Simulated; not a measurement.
# Cu3Se3As, PBE: a self-consistent calculation at fixed positions

Program: an electronic-structure code (development build), plane waves with its own PAW datasets. The cell is a known structure type with other elements put in, at an estimated volume. It was generated, and needn't be a real material.

## Input

Lengths are in Å, energies in eV and positions fractional. Keys for the starting density, mixing and convergence are left out.

```yaml
crystal:
  lattice:
    - [4.520185, 2.609727, 2.165906]
    - [-4.520185, 2.609727, 2.165906]
    - [0.0, -5.219462, 2.165906]
  atoms:
    - { symbol: Cu, position: [0.2052, 0.2052, 0.5896] }
    - { symbol: Cu, position: [0.5896, 0.2052, 0.2052] }
    - { symbol: Cu, position: [0.2052, 0.5896, 0.2052] }
    - { symbol: Se, position: [0.6532, 0.6532, 0.0376] }
    - { symbol: Se, position: [0.0376, 0.6532, 0.6532] }
    - { symbol: Se, position: [0.6532, 0.0376, 0.6532] }
    - { symbol: As, position: [0.745, 0.745, 0.745] }
kpoints:
  mp_grid: { grid: [4, 4, 4], shift: [0.0, 0.0, 0.0] }
magnetization:
  spin_polarized: false
scf:
  occupations: { method: fermi_dirac, width: 0.0152 }
  lower_state_search: "off"
hamiltonian:
  pseudopotentials: { kind: paw }
  xc: pbe
basis:
  ecutwfc: 420
```

## Result

- Free energy: -41130.9616 eV per cell, -5875.8517 eV per atom (its zero depends on the PAW datasets)
- Energy extrapolated to zero smearing: -41130.9609 eV per cell
- Valence electrons: 120
- k-points at the start of the run: 13
- Spin: not polarised

Electrons near each atom are the smooth valence density's integral over a sphere (radii in Å: Cu 1.40, Se 1.40, As 1.40). The spheres may overlap, only waves up to 11 Å⁻¹ are summed, and the values aren't ionic charges.

| Atom | Electrons |
|---|---|
| Cu 1 | 17.93 |
| Cu 2 | 17.93 |
| Cu 3 | 17.93 |
| Se 4 | 15.30 |
| Se 5 | 15.30 |
| Se 6 | 15.30 |
| As 7 | 15.38 |

Long-wave Fourier components of the smooth valence density, as its integral over the cell times exp(-iG·r), in electrons:

| h k l | d, Å | Re | Im |
|---|---|---|---|
| 0 0 1 | 5.000 | -7.65 | 8.16 |
| 0 1 0 | 5.000 | -7.65 | 8.16 |
| 1 0 0 | 5.000 | -7.65 | 8.16 |
| 1 -1 0 | 4.520 | -2.58 | 0.00 |
| 0 1 -1 | 4.520 | -2.58 | 0.00 |
| 1 0 -1 | 4.520 | -2.58 | 0.00 |
| 1 -1 1 | 3.353 | 1.64 | 23.7 |
| 1 -1 -1 | 3.353 | 1.64 | -23.7 |
| 1 1 -1 | 3.353 | 1.64 | 23.7 |
| 0 1 1 | 3.001 | -25.9 | 29.7 |
| 1 0 1 | 3.001 | -25.9 | 29.7 |
| 1 1 0 | 3.001 | -25.9 | 29.7 |
| 0 1 -2 | 2.693 | 7.23 | -4.12 |
| 1 0 -2 | 2.693 | 7.23 | -4.12 |

This state isn't known to be the ground state.
